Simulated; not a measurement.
# Mg2Zn2, a composed functional: a self-consistent calculation at fixed positions

Program: an electronic-structure code (development build), plane waves with its own PAW datasets. The cell is a known structure type with other elements put in, then strained and with its atoms displaced. It was generated, and needn't be a real material.

## Input

Lengths are in Å, energies in eV and positions fractional. Keys for the starting density, mixing and convergence are left out.

```yaml
crystal:
  lattice:
    - [4.612736, 0.000941, 0.00216]
    - [0.001138, 5.583044, -0.001257]
    - [0.030203, -0.001087, 4.845168]
  atoms:
    - { symbol: Mg, position: [0.002051, 0.191829, 0.179057] }
    - { symbol: Mg, position: [0.09468, 0.781399, 0.729841] }
    - { symbol: Zn, position: [0.489216, 0.664898, 0.26024] }
    - { symbol: Zn, position: [0.520015, 0.36753, 0.788524] }
kpoints:
  mp_grid: { grid: [4, 3, 4], shift: [0.0, 0.5, 0.5] }
magnetization:
  spin_polarized: false
scf:
  occupations: { method: fermi_dirac }
  lower_state_search: "off"
hamiltonian:
  pseudopotentials: { kind: paw }
  xc: { exchange: r2scan, correlation: pbe }
basis:
  ecutwfc: 500
```

## Result

- Free energy: -10500.3145 eV per cell, -2625.0786 eV per atom (its zero depends on the PAW datasets)
- Energy extrapolated to zero smearing: -10500.2783 eV per cell
- Valence electrons: 44
- k-points at the start of the run: 24
- Spin: not polarised

Electrons near each atom are the smooth valence density's integral over a sphere (radii in Å: Mg 1.40, Zn 1.40). The spheres may overlap, only waves up to 11 Å⁻¹ are summed, and the values aren't ionic charges.

| Atom | Electrons |
|---|---|
| Mg 1 | 8.59 |
| Mg 2 | 8.62 |
| Zn 3 | 10.88 |
| Zn 4 | 10.89 |

Long-wave Fourier components of the smooth valence density, as its integral over the cell times exp(-iG·r), in electrons:

| h k l | d, Å | Re | Im |
|---|---|---|---|
| 0 1 0 | 5.583 | -7.79 | 1.71 |
| 0 0 1 | 4.845 | 4.40 | 0.50 |
| 1 0 0 | 4.613 | -5.07 | -4.18 |
| 0 1 -1 | 3.660 | -1.11 | -3.89 |
| 0 1 1 | 3.659 | 0.71 | -8.53 |
| 1 1 0 | 3.557 | 20.1 | -3.38 |
| 1 -1 0 | 3.555 | 9.21 | 0.74 |
| 1 0 1 | 3.352 | 3.19 | 0.52 |
| 1 0 -1 | 3.330 | -1.42 | 1.09 |
| 1 -1 1 | 2.874 | 28.1 | -2.59 |
| 1 1 1 | 2.874 | -20.9 | 2.47 |
| 1 1 -1 | 2.861 | 24.0 | -5.79 |
| 1 -1 -1 | 2.859 | -23.3 | 5.45 |
| 0 2 0 | 2.792 | -15.9 | -0.97 |

This state isn't known to be the ground state.
